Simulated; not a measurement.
# FeO3Ba, a composed functional: a self-consistent calculation at fixed positions

Program: an electronic-structure code (development build), plane waves with its own PAW datasets. The cell matches entry 4124844 of the Crystallography Open Database, at 1.033 times its volume per atom.

## Input

Lengths are in Å, energies in eV and positions fractional. Keys for the starting density, mixing and convergence are left out.

```yaml
crystal:
  lattice:
    - [4.063987, 0.0, 0.0]
    - [0.0, 4.063987, 0.0]
    - [0.0, 0.0, 4.063987]
  atoms:
    - { symbol: Fe, position: [0.5, 0.5, 0.5], spin: 4.0 }
    - { symbol: O, position: [0.5, 0.5, 0.0], spin: 0.0 }
    - { symbol: O, position: [0.0, 0.5, 0.5], spin: 0.0 }
    - { symbol: O, position: [0.5, 0.0, 0.5], spin: 0.0 }
    - { symbol: Ba, position: [0.0, 0.0, 0.0], spin: 0.0 }
kpoints:
  mp_grid: { grid: [3, 3, 3], shift: [0, 0, 0] }
magnetization:
  spin_polarized: true
scf:
  occupations: { method: fermi_dirac }
hamiltonian:
  pseudopotentials: { kind: paw }
  xc:
    exchange: pbe
    correlation: pbe
    exx: [{ coeff: 0.297, omega: 0.701 }, { coeff: 0.14 }]
basis:
  ecutwfc: 420
```

## Result

The hybrid ran on the mesh above. Its free energy and density were then corrected to a 5×5×5 mesh, by adding the change that a PBE run showed between the two meshes.

- Free energy: -12137.0654 eV per cell, -2427.4131 eV per atom (its zero depends on the PAW datasets)
- Valence electrons: 44
- k-points at the start of the run: 4
- Spin: collinear
- Total spin moment of the cell: about 4.1 μB

Electrons near each atom are the smooth valence density's integral over a sphere (radii in Å: Fe 1.40, O 0.95, Ba 1.40). The spheres may overlap, only waves up to 11 Å⁻¹ are summed, and the values aren't ionic charges. The spin moments are the program's own, from other spheres that don't overlap.

| Atom | Electrons | Spin moment, μB |
|---|---|---|
| Fe 1 | 15.59 | 3.78 |
| O 2 | 5.64 | -0.01 |
| O 3 | 5.64 | -0.01 |
| O 4 | 5.64 | -0.01 |
| Ba 5 | 7.39 | 0.00 |

Long-wave Fourier components of the smooth valence density, as its integral over the cell times exp(-iG·r), in electrons:

| h k l | d, Å | Re | Im |
|---|---|---|---|
| 0 0 1 | 4.064 | -12.5 | 0.00 |
| 0 1 0 | 4.064 | -12.5 | 0.00 |
| 1 0 0 | 4.064 | -12.5 | 0.00 |
| 0 1 1 | 2.874 | 9.53 | 0.00 |
| 0 1 -1 | 2.874 | 9.53 | 0.00 |
| 1 0 1 | 2.874 | 9.53 | 0.00 |
| 1 0 -1 | 2.874 | 9.53 | 0.00 |
| 1 1 0 | 2.874 | 9.53 | 0.00 |
| 1 -1 0 | 2.874 | 9.53 | 0.00 |
| 1 1 1 | 2.346 | 3.41 | 0.00 |
| 1 1 -1 | 2.346 | 3.41 | 0.00 |
| 1 -1 1 | 2.346 | 3.41 | 0.00 |
| 1 -1 -1 | 2.346 | 3.41 | 0.00 |
| 0 0 2 | 2.032 | 18.6 | 0.00 |

This state isn't known to be the ground state.
